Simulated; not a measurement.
# InSb, PBE: a self-consistent calculation at fixed positions

Program: an electronic-structure code (development build), plane waves with its own PAW datasets. The cell is a known structure type with other elements put in, then strained and with its atoms displaced. It was generated, and needn't be a real material.

## Input

Lengths are in Å, energies in eV and positions fractional. Keys for the starting density, mixing and convergence are left out.

```yaml
crystal:
  lattice:
    - [0.12216, 3.289503, 3.32767]
    - [3.305107, 0.096522, 3.353308]
    - [3.306318, 3.316352, 0.095311]
  atoms:
    - { symbol: In, position: [0.028433, 0.971918, 0.010675] }
    - { symbol: Sb, position: [0.232087, 0.229502, 0.303055] }
kpoints:
  mp_grid: { grid: [5, 5, 5], shift: [0.0, 0.5, 0.0] }
magnetization:
  spin_polarized: false
scf:
  occupations: { method: fermi_dirac }
  lower_state_search: "off"
hamiltonian:
  pseudopotentials: { kind: paw }
  xc: pbe
basis:
  ecutwfc: 420
```

## Result

- Free energy: -12082.4014 eV per cell, -6041.2007 eV per atom (its zero depends on the PAW datasets)
- Energy extrapolated to zero smearing: -12082.3997 eV per cell
- Valence electrons: 28
- k-points at the start of the run: 63
- Spin: not polarised

Electrons near each atom are the smooth valence density's integral over a sphere (radii in Å: In 1.40, Sb 1.40). The spheres may overlap, only waves up to 11 Å⁻¹ are summed, and the values aren't ionic charges.

| Atom | Electrons |
|---|---|
| In 1 | 11.50 |
| Sb 2 | 13.19 |

Long-wave Fourier components of the smooth valence density, as its integral over the cell times exp(-iG·r), in electrons:

| h k l | d, Å | Re | Im |
|---|---|---|---|
| 1 1 1 | 3.890 | 10.1 | 10.0 |
| 0 0 1 | 3.743 | 5.47 | -10.5 |
| 0 1 0 | 3.739 | 10.1 | -8.81 |
| 1 0 0 | 3.700 | 9.85 | -11.9 |
| 1 1 0 | 3.291 | -1.15 | -2.29 |
| 1 0 1 | 3.252 | -1.42 | 0.12 |
| 0 1 1 | 3.241 | -1.26 | 2.79 |
| 1 2 1 | 2.352 | 12.9 | 0.90 |
| 1 1 2 | 2.340 | 12.1 | -3.65 |
| 2 1 1 | 2.337 | 12.6 | -1.30 |
| 0 1 -1 | 2.290 | 11.6 | 4.39 |
| 1 0 -1 | 2.268 | 11.7 | 2.25 |
| 1 -1 0 | 2.254 | 11.9 | -2.06 |
| 2 2 1 | 2.018 | 5.65 | -6.15 |

This state isn't known to be the ground state.
